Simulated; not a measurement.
# FeCo, PBE: a self-consistent calculation at fixed positions

Program: an electronic-structure code (development build), plane waves with its own PAW datasets. The cell is a known structure type with other elements put in, at an estimated volume. It was generated, and needn't be a real material.

## Input

Lengths are in Å, energies in eV and positions fractional. Keys for the starting density, mixing and convergence are left out.

```yaml
crystal:
  lattice:
    - [2.56440336, 0.0, 0.0]
    - [0.0, 2.56440336, 0.0]
    - [0.0, 0.0, 3.62661401]
  atoms:
    - { symbol: Fe, position: [0.0, 0.0, 0.0], spin: 2.68, spin_axis: [0.0, 0.0, 1.0] }
    - { symbol: Co, position: [0.5, 0.5, 0.5], spin: 2.01, spin_axis: [0.86603, 0.0, -0.5] }
kpoints:
  mp_grid: { grid: [7, 7, 5], shift: [0.0, 0.0, 0.0] }
magnetization:
  noncollinear: true
  spin_orbit: false
scf:
  occupations: { method: fermi_dirac }
hamiltonian:
  pseudopotentials: { kind: paw }
  xc: pbe
basis:
  ecutwfc: 420
```

## Result

The moments were held by a constraint that the input above leaves out: spin_locking {"lock_directions": true}.

- Free energy: -9606.3391 eV per cell, -4803.1695 eV per atom (its zero depends on the PAW datasets)
- Energy extrapolated to zero smearing: -9606.2776 eV per cell
- Valence electrons: 33
- k-points at the start of the run: 30
- Spin: spinor wavefunctions
- Total spin moment of the cell: about (0.0, 0.0, 2.4) μB

Electrons near each atom are the smooth valence density's integral over a sphere (radii in Å: Fe 1.40, Co 1.39). The spheres may overlap, only waves up to 11 Å⁻¹ are summed, and the values aren't ionic charges. The spin moments are the program's own, under a smooth weight round each atom that overlaps its neighbours', so an atom can show some of a neighbour's spin and they needn't add up to the total.

| Atom | Electrons | Spin moment (x, y, z), μB |
|---|---|---|
| Fe 1 | 15.87 | 0.00, 0.00, 2.29 |
| Co 2 | 16.86 | 0.00, 0.00, 0.03 |

Long-wave Fourier components of the smooth valence density, as its integral over the cell times exp(-iG·r), in electrons:

| h k l | d, Å | Re | Im |
|---|---|---|---|
| 0 0 1 | 3.627 | -1.16 | 0.00 |
| 0 1 0 | 2.564 | -1.20 | 0.00 |
| 1 0 0 | 2.564 | -1.20 | 0.00 |
| 0 1 1 | 2.094 | 18.6 | 0.00 |
| 0 1 -1 | 2.094 | 18.6 | 0.00 |
| 1 0 1 | 2.094 | 18.6 | 0.00 |
| 1 0 -1 | 2.094 | 18.6 | 0.00 |
| 1 1 0 | 1.813 | 16.2 | 0.00 |
| 1 -1 0 | 1.813 | 16.2 | 0.00 |
| 0 0 2 | 1.813 | 16.3 | 0.00 |
| 1 1 1 | 1.622 | -1.16 | 0.00 |
| 1 1 -1 | 1.622 | -1.16 | 0.00 |
| 1 -1 1 | 1.622 | -1.16 | 0.00 |
| 1 -1 -1 | 1.622 | -1.16 | 0.00 |
